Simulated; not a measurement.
# Mn4C4O12, PBE +U: a self-consistent calculation at fixed positions

Program: an electronic-structure code (development build), plane waves with its own PAW datasets. The cell is a known structure type with other elements put in, at an estimated volume. It was generated, and needn't be a real material.

## Input

Lengths are in Å, energies in eV and positions fractional. Keys for the starting density, mixing and convergence are left out.

```yaml
crystal:
  lattice:
    - [4.54961243, 0.0, 0.0]
    - [-2.27480621, 3.94008078, 0.0]
    - [-4.54961243, 2.62671457, 9.0408329]
  atoms:
    - { symbol: Mn, position: [0.0, 0.0, 0.0], spin: 4.5 }
    - { symbol: Mn, position: [0.0, 0.0, 0.5], spin: 4.5 }
    - { symbol: Mn, position: [0.5, 0.5, 0.25], spin: -4.5 }
    - { symbol: Mn, position: [0.5, 0.5, 0.75], spin: -4.5 }
    - { symbol: C, position: [0.25, 0.75, 0.375] }
    - { symbol: C, position: [0.25, 0.75, 0.875] }
    - { symbol: C, position: [0.75, 0.25, 0.125] }
    - { symbol: C, position: [0.75, 0.25, 0.625] }
    - { symbol: O, position: [0.5279, 0.75, 0.375] }
    - { symbol: O, position: [0.5279, 0.75, 0.875] }
    - { symbol: O, position: [0.25, 0.0279, 0.375] }
    - { symbol: O, position: [0.25, 0.0279, 0.875] }
    - { symbol: O, position: [0.9721, 0.4721, 0.375] }
    - { symbol: O, position: [0.9721, 0.4721, 0.875] }
    - { symbol: O, position: [0.4721, 0.25, 0.125] }
    - { symbol: O, position: [0.4721, 0.25, 0.625] }
    - { symbol: O, position: [0.75, 0.9721, 0.125] }
    - { symbol: O, position: [0.75, 0.9721, 0.625] }
    - { symbol: O, position: [0.0279, 0.5279, 0.125] }
    - { symbol: O, position: [0.0279, 0.5279, 0.625] }
kpoints:
  mp_grid: { grid: [5, 5, 2], shift: [0.0, 0.0, 0.5] }
magnetization:
  spin_polarized: true
scf:
  occupations: { method: fermi_dirac, width: 0.0266 }
hamiltonian:
  pseudopotentials: { kind: paw }
  xc: pbe
  hubbard:
    projectors: all-electron-ortho-atomic
    sites:
      - { species: Mn, l: d, u_eff: 6.36 }
      - { species: O, l: p, u_eff: 6.87 }
basis:
  ecutwfc: 420
```

## Result

- Free energy: -23364.3716 eV per cell, -1168.2186 eV per atom (its zero depends on the PAW datasets)
- Energy extrapolated to zero smearing: -23364.3716 eV per cell
- Valence electrons: 148
- k-points at the start of the run: 25
- Spin: collinear
- Total spin moment of the cell: about 0.0 μB

Electrons near each atom are the smooth valence density's integral over a sphere (radii in Å: Mn 1.40, C 1.06, O 0.95). The spheres may overlap, only waves up to 11 Å⁻¹ are summed, and the values aren't ionic charges. The spin moments are the program's own, from other spheres that don't overlap.

| Atom | Electrons | Spin moment, μB |
|---|---|---|
| Mn 1 | 14.90 | 4.10 |
| Mn 2 | 14.90 | 4.10 |
| Mn 3 | 14.90 | -4.10 |
| Mn 4 | 14.90 | -4.10 |
| C 5 | 6.18 | 0.00 |
| C 6 | 6.18 | 0.00 |
| C 7 | 6.18 | 0.00 |
| C 8 | 6.18 | 0.00 |
| O 9 | 6.18 | 0.00 |
| O 10 | 6.18 | 0.00 |
| O 11 | 6.18 | 0.00 |
| O 12 | 6.18 | 0.00 |
| O 13 | 6.18 | 0.00 |
| O 14 | 6.18 | 0.00 |
| O 15 | 6.18 | 0.00 |
| O 16 | 6.18 | 0.00 |
| O 17 | 6.18 | 0.00 |
| O 18 | 6.18 | 0.00 |
| O 19 | 6.18 | 0.00 |
| O 20 | 6.18 | 0.00 |

Long-wave Fourier components of the smooth valence density, as its integral over the cell times exp(-iG·r), in electrons:

| h k l | d, Å | Re | Im |
|---|---|---|---|
| 1 -1 0 | 3.407 | 22.8 | 0.00 |
| 0 1 2 | 3.407 | 22.8 | 0.00 |
| 1 0 -2 | 3.407 | 22.8 | 0.00 |
| 0 1 -2 | 2.570 | 54.4 | 0.00 |
| 1 0 2 | 2.570 | 54.4 | 0.00 |
| 1 -1 -4 | 2.570 | 54.4 | 0.00 |
| 1 1 0 | 2.275 | 20.7 | 0.00 |
| 1 -2 -2 | 2.275 | 20.7 | 0.00 |
| 2 -1 -2 | 2.275 | 20.7 | 0.00 |
| 0 0 4 | 2.260 | -14.7 | 0.00 |
| 1 1 2 | 2.032 | 29.5 | 0.00 |
| 1 1 -2 | 2.032 | -29.5 | 0.00 |
| 1 -2 0 | 2.032 | 29.5 | 0.00 |
| 2 -1 0 | 2.032 | -29.5 | 0.00 |

This state isn't known to be the ground state.
